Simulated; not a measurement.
# S4Ga2Ag2, PBE: a self-consistent calculation at fixed positions

Program: an electronic-structure code (development build), plane waves with its own PAW datasets. The cell is strained, with displaced atoms. It was generated, and needn't be a real material.

## Input

Lengths are in Å, energies in eV and positions fractional. Keys for the starting density, mixing and convergence are left out.

```yaml
crystal:
  lattice:
    - [3.976051, 3.804406, 0.079118]
    - [3.97298, -3.801328, 0.0032]
    - [3.776443, -0.044691, -4.828635]
  atoms:
    - { symbol: S, position: [0.995999, 0.681789, 0.771368] }
    - { symbol: S, position: [0.678632, 0.998712, 0.275555] }
    - { symbol: Ga, position: [0.618139, 0.361717, 0.000724] }
    - { symbol: Ga, position: [0.372499, 0.627467, 0.484425] }
    - { symbol: S, position: [0.509734, 0.286144, 0.710103] }
    - { symbol: S, position: [0.271518, 0.518471, 0.202809] }
    - { symbol: Ag, position: [0.089282, 0.904738, 0.013167] }
    - { symbol: Ag, position: [0.913146, 0.106835, 0.489121] }
kpoints:
  mp_grid: { grid: [4, 4, 4], shift: [0.0, 0.0, 0.5] }
magnetization:
  spin_polarized: false
scf:
  occupations: { method: fermi_dirac }
  lower_state_search: "off"
hamiltonian:
  pseudopotentials: { kind: paw }
  xc: pbe
basis:
  ecutwfc: 420
```

## Result

- Free energy: -26357.7896 eV per cell, -3294.7237 eV per atom (its zero depends on the PAW datasets)
- Energy extrapolated to zero smearing: -26357.7896 eV per cell
- Valence electrons: 88
- k-points at the start of the run: 32
- Spin: not polarised

Electrons near each atom are the smooth valence density's integral over a sphere (radii in Å: S 1.32, Ga 1.40, Ag 1.40). The spheres may overlap, only waves up to 11 Å⁻¹ are summed, and the values aren't ionic charges.

| Atom | Electrons |
|---|---|
| S 1 | 5.62 |
| S 2 | 5.76 |
| Ga 3 | 12.74 |
| Ga 4 | 12.72 |
| S 5 | 5.60 |
| S 6 | 5.62 |
| Ag 7 | 18.28 |
| Ag 8 | 18.28 |

Long-wave Fourier components of the smooth valence density, as the integral over the cell of the density times exp(-iG·r), in electrons:

| h k l | d, Å | Re | Im |
|---|---|---|---|
| 1 0 0 | 4.887 | 9.09 | -0.71 |
| 0 0 1 | 4.867 | 0.11 | -3.44 |
| 0 1 0 | 4.827 | 8.26 | -1.19 |
| 0 1 1 | 4.740 | 0.72 | 0.38 |
| 1 0 1 | 4.685 | -0.34 | -2.22 |
| 1 1 1 | 3.970 | -0.01 | 0.64 |
| 1 -1 0 | 3.802 | 7.86 | 0.30 |
| 1 1 0 | 3.156 | 43.5 | 10.8 |
| 1 -1 -1 | 3.025 | -10.1 | -40.6 |
| 1 1 2 | 3.002 | 45.4 | -9.01 |
| 1 -1 1 | 2.968 | 10.9 | -40.6 |
| 1 0 -1 | 2.856 | 1.51 | -2.13 |
| 0 1 -1 | 2.820 | -1.12 | 4.81 |
| 0 1 2 | 2.768 | 7.93 | -1.03 |

This state isn't known to be the ground state.
